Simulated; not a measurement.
# Ti4O4H4Cl4, PBE +U: a self-consistent calculation at fixed positions

Program: an electronic-structure code (development build), plane waves with its own PAW datasets. The cell is a known structure type with other elements put in, at an estimated volume. It was generated, and needn't be a real material.

## Input

Lengths are in Å, energies in eV and positions fractional. Keys for the starting density, mixing and convergence are left out.

```yaml
crystal:
  lattice:
    - [5.65405456, 0.0, 0.0]
    - [0.0, 6.78995493, 0.0]
    - [-2.62371528, 0.0, 5.65747428]
  atoms:
    - { symbol: Ti, position: [0.25375, 0.11786, 0.96807] }
    - { symbol: Ti, position: [0.24625, 0.61786, 0.03193] }
    - { symbol: Ti, position: [0.74625, 0.88214, 0.03193] }
    - { symbol: Ti, position: [0.75375, 0.38214, 0.96807] }
    - { symbol: O, position: [0.1508, 0.3525, 0.1189] }
    - { symbol: O, position: [0.3492, 0.8525, 0.8811] }
    - { symbol: O, position: [0.8492, 0.6475, 0.8811] }
    - { symbol: O, position: [0.6508, 0.1475, 0.1189] }
    - { symbol: H, position: [0.22393, 0.349412, 0.2932] }
    - { symbol: H, position: [0.27607, 0.849412, 0.7068] }
    - { symbol: H, position: [0.77607, 0.650588, 0.7068] }
    - { symbol: H, position: [0.72393, 0.150588, 0.2932] }
    - { symbol: Cl, position: [0.3218, 0.409, 0.6886] }
    - { symbol: Cl, position: [0.1782, 0.909, 0.3114] }
    - { symbol: Cl, position: [0.6782, 0.591, 0.3114] }
    - { symbol: Cl, position: [0.8218, 0.091, 0.6886] }
kpoints:
  mp_grid: { grid: [4, 3, 3], shift: [0.5, 0.5, 0.0] }
magnetization:
  spin_polarized: true
scf:
  occupations: { method: fermi_dirac }
hamiltonian:
  pseudopotentials: { kind: paw }
  xc: pbe
  hubbard:
    projectors: all-electron-ortho-atomic
    sites: [{ species: Ti, l: d, u_eff: 2.53 }]
basis:
  ecutwfc: 420
```

## Result

- Free energy: -16656.3636 eV per cell, -1041.0227 eV per atom (its zero depends on the PAW datasets)
- Energy extrapolated to zero smearing: -16656.3635 eV per cell
- Valence electrons: 104
- k-points at the start of the run: 18 (the crystal's symmetry wasn't imposed)
- Spin: collinear
- Total spin moment of the cell: about 0.0 μB

Electrons near each atom are the smooth valence density's integral over a sphere (radii in Å: Ti 1.40, O 0.95, H 0.66, Cl 1.28). The spheres may overlap, only waves up to 11 Å⁻¹ are summed, and the values aren't ionic charges. The spin moments are the program's own, from other spheres that don't overlap.

| Atom | Electrons | Spin moment, μB |
|---|---|---|
| Ti 1 | 11.28 | -1.22 |
| Ti 2 | 11.28 | -1.22 |
| Ti 3 | 11.28 | 1.22 |
| Ti 4 | 11.28 | 1.22 |
| O 5 | 5.97 | 0.00 |
| O 6 | 5.97 | 0.00 |
| O 7 | 5.97 | 0.00 |
| O 8 | 5.97 | 0.00 |
| H 9 | 1.00 | 0.00 |
| H 10 | 1.00 | 0.00 |
| H 11 | 1.00 | 0.00 |
| H 12 | 1.00 | 0.00 |
| Cl 13 | 6.32 | 0.01 |
| Cl 14 | 6.32 | 0.01 |
| Cl 15 | 6.32 | -0.01 |
| Cl 16 | 6.32 | -0.01 |

Long-wave Fourier components of the smooth valence density, as its integral over the cell times exp(-iG·r), in electrons:

| h k l | d, Å | Re | Im |
|---|---|---|---|
| 0 0 1 | 5.657 | 46.4 | 0.00 |
| 0 1 1 | 4.346 | 1.58 | 0.00 |
| 0 1 -1 | 4.346 | -1.58 | 0.00 |
| 1 1 0 | 4.093 | -0.97 | 0.00 |
| 1 -1 0 | 4.093 | -0.96 | 0.00 |
| 1 1 -1 | 4.018 | -8.41 | 0.00 |
| 1 -1 -1 | 4.018 | -8.41 | 0.00 |
| 0 2 0 | 3.395 | 3.69 | 0.00 |
| 0 2 1 | 2.911 | -2.95 | 0.00 |
| 0 2 -1 | 2.911 | -2.95 | 0.00 |
| 1 1 1 | 2.888 | -5.01 | 0.00 |
| 1 -1 1 | 2.888 | -5.01 | 0.00 |
| 1 2 0 | 2.831 | -2.29 | 0.00 |
| 1 -2 0 | 2.831 | 2.29 | 0.00 |

This state isn't known to be the ground state.
